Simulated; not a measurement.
# PbGeS4Li2Ag, PBEsol: a self-consistent calculation at fixed positions

Program: an electronic-structure code (development build), plane waves with its own PAW datasets. The cell is a crystal's, with a point defect. It was generated, and needn't be a real material.

## Input

Lengths are in Å, energies in eV and positions fractional. Keys for the starting density, mixing and convergence are left out.

```yaml
crystal:
  lattice:
    - [-3.474443, 3.430687, 4.138508]
    - [3.459185, -3.439056, 4.132718]
    - [3.46137, 3.425982, -4.145542]
  atoms:
    - { symbol: Pb, position: [0.992331, 0.987726, 0.999493] }
    - { symbol: Ge, position: [0.484941, 0.485273, 0.99248] }
    - { symbol: S, position: [0.461367, 0.479099, 0.595183] }
    - { symbol: S, position: [0.529609, 0.131176, 0.979515] }
    - { symbol: S, position: [0.858521, 0.890464, 0.40201] }
    - { symbol: S, position: [0.132531, 0.539454, 0.985308] }
    - { symbol: Li, position: [0.775821, 0.233049, 0.471204] }
    - { symbol: Li, position: [0.229707, 0.743159, 0.469092] }
    - { symbol: Ag, position: [0.499243, 0.157962, 0.641328] }
kpoints:
  mp_grid: { grid: [4, 4, 4], shift: [0.5, 0.0, 0.5] }
magnetization:
  spin_polarized: false
scf:
  occupations: { method: fermi_dirac }
  lower_state_search: "off"
hamiltonian:
  pseudopotentials: { kind: paw }
  xc: pbesol
total_charge: 1
basis:
  ecutwfc: 420
```

## Result

- Free energy: -27485.9962 eV per cell, -3053.9996 eV per atom (its zero depends on the PAW datasets)
- Energy extrapolated to zero smearing: -27485.9960 eV per cell
- Valence electrons: 76
- k-points at the start of the run: 32
- Spin: not polarised

Electrons near each atom are the smooth valence density's integral over a sphere (radii in Å: Pb 1.40, Ge 1.40, S 1.32, Li 1.40, Ag 1.40). The spheres may overlap, only waves up to 11 Å⁻¹ are summed, and the values aren't ionic charges.

| Atom | Electrons |
|---|---|
| Pb 1 | 11.66 |
| Ge 2 | 12.96 |
| S 3 | 5.31 |
| S 4 | 5.43 |
| S 5 | 5.12 |
| S 6 | 5.16 |
| Li 7 | 2.83 |
| Li 8 | 2.72 |
| Ag 9 | 18.49 |

Long-wave Fourier components of the smooth valence density, as its integral over the cell times exp(-iG·r), in electrons:

| h k l | d, Å | Re | Im |
|---|---|---|---|
| 1 0 -1 | 5.317 | 5.59 | 12.7 |
| 0 1 0 | 5.298 | 5.72 | -13.8 |
| 0 1 -1 | 5.284 | -20.5 | 2.54 |
| 1 0 0 | 5.273 | -19.6 | -0.78 |
| 1 -1 0 | 4.880 | 10.5 | -12.1 |
| 0 0 1 | 4.862 | 9.09 | 13.0 |
| 1 1 -1 | 4.136 | 23.6 | 2.45 |
| 1 -1 -1 | 3.460 | 7.27 | 11.0 |
| 1 -1 1 | 3.428 | 25.9 | 0.61 |
| 2 0 -1 | 3.157 | 12.4 | -18.2 |
| 1 1 -2 | 3.156 | 12.9 | 0.57 |
| 0 2 -1 | 3.153 | 13.0 | 5.50 |
| 1 1 0 | 3.144 | 13.7 | 22.6 |
| 2 -1 -1 | 2.900 | 4.25 | -8.06 |

This state isn't known to be the ground state.
